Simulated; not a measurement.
# IrPb6Sr, a composed functional: a self-consistent calculation at fixed positions

Program: an electronic-structure code (development build), plane waves with its own PAW datasets. The cell is a known structure type with other elements put in, at an estimated volume. It was generated, and needn't be a real material.

## Input

Lengths are in Å, energies in eV and positions fractional. Keys for the starting density, mixing and convergence are left out.

```yaml
crystal:
  lattice:
    - [4.67805352, 2.70088042, 3.07067241]
    - [-4.67805352, 2.70088042, 3.07067241]
    - [0.0, -5.40174886, 3.07067241]
  atoms:
    - { symbol: Ir, position: [0.0, 0.0, 0.0] }
    - { symbol: Pb, position: [0.2369, 0.3236, 0.9315] }
    - { symbol: Pb, position: [0.9315, 0.2369, 0.3236] }
    - { symbol: Pb, position: [0.3236, 0.9315, 0.2369] }
    - { symbol: Pb, position: [0.7631, 0.6764, 0.0685] }
    - { symbol: Pb, position: [0.0685, 0.7631, 0.6764] }
    - { symbol: Pb, position: [0.6764, 0.0685, 0.7631] }
    - { symbol: Sr, position: [0.5, 0.5001, 0.5] }
kpoints:
  mp_grid: { grid: [3, 3, 3], shift: [0.5, 0.5, 0.5] }
magnetization:
  spin_polarized: false
scf:
  occupations: { method: gaussian, width: 0.0321 }
  lower_state_search: "off"
hamiltonian:
  pseudopotentials: { kind: paw }
  xc:
    exchange: { pbe: { weight: 1.0, kappa: 1.025, mu: 0.1958 } }
    correlation: pbesol
basis:
  ecutwfc: 420
```

## Result

- Free energy: -86780.8443 eV per cell, -10847.6055 eV per atom (its zero depends on the PAW datasets)
- Energy extrapolated to zero smearing: -86780.8420 eV per cell
- Valence electrons: 111
- k-points at the start of the run: 14
- Spin: not polarised

Electrons near each atom are the smooth valence density's integral over a sphere (radii in Å: Ir 1.40, Pb 1.40, Sr 1.40). The spheres may overlap, only waves up to 11 Å⁻¹ are summed, and the values aren't ionic charges.

| Atom | Electrons |
|---|---|
| Ir 1 | 16.93 |
| Pb 2 | 12.17 |
| Pb 3 | 12.17 |
| Pb 4 | 12.17 |
| Pb 5 | 12.17 |
| Pb 6 | 12.17 |
| Pb 7 | 12.17 |
| Sr 8 | 8.04 |

Long-wave Fourier components of the smooth valence density, as its integral over the cell times exp(-iG·r), in electrons:

| h k l | d, Å | Re | Im |
|---|---|---|---|
| 1 0 0 | 6.084 | 19.8 | 0.00 |
| 0 1 0 | 6.084 | 19.8 | 0.00 |
| 0 0 1 | 6.084 | 19.8 | 0.00 |
| 0 1 -1 | 4.678 | 14.7 | 0.00 |
| 1 0 -1 | 4.678 | 14.7 | 0.00 |
| 1 -1 0 | 4.678 | 14.7 | 0.00 |
| 1 1 0 | 4.004 | 9.68 | 0.00 |
| 0 1 1 | 4.004 | 9.68 | 0.00 |
| 1 0 1 | 4.004 | 9.68 | 0.00 |
| 1 1 -1 | 3.708 | 22.1 | 0.00 |
| 1 -1 1 | 3.708 | 22.1 | 0.00 |
| 1 -1 -1 | 3.708 | 22.1 | 0.00 |
| 1 1 1 | 3.071 | -40.2 | 0.00 |
| 2 0 0 | 3.042 | 0.70 | 0.00 |

This state isn't known to be the ground state.
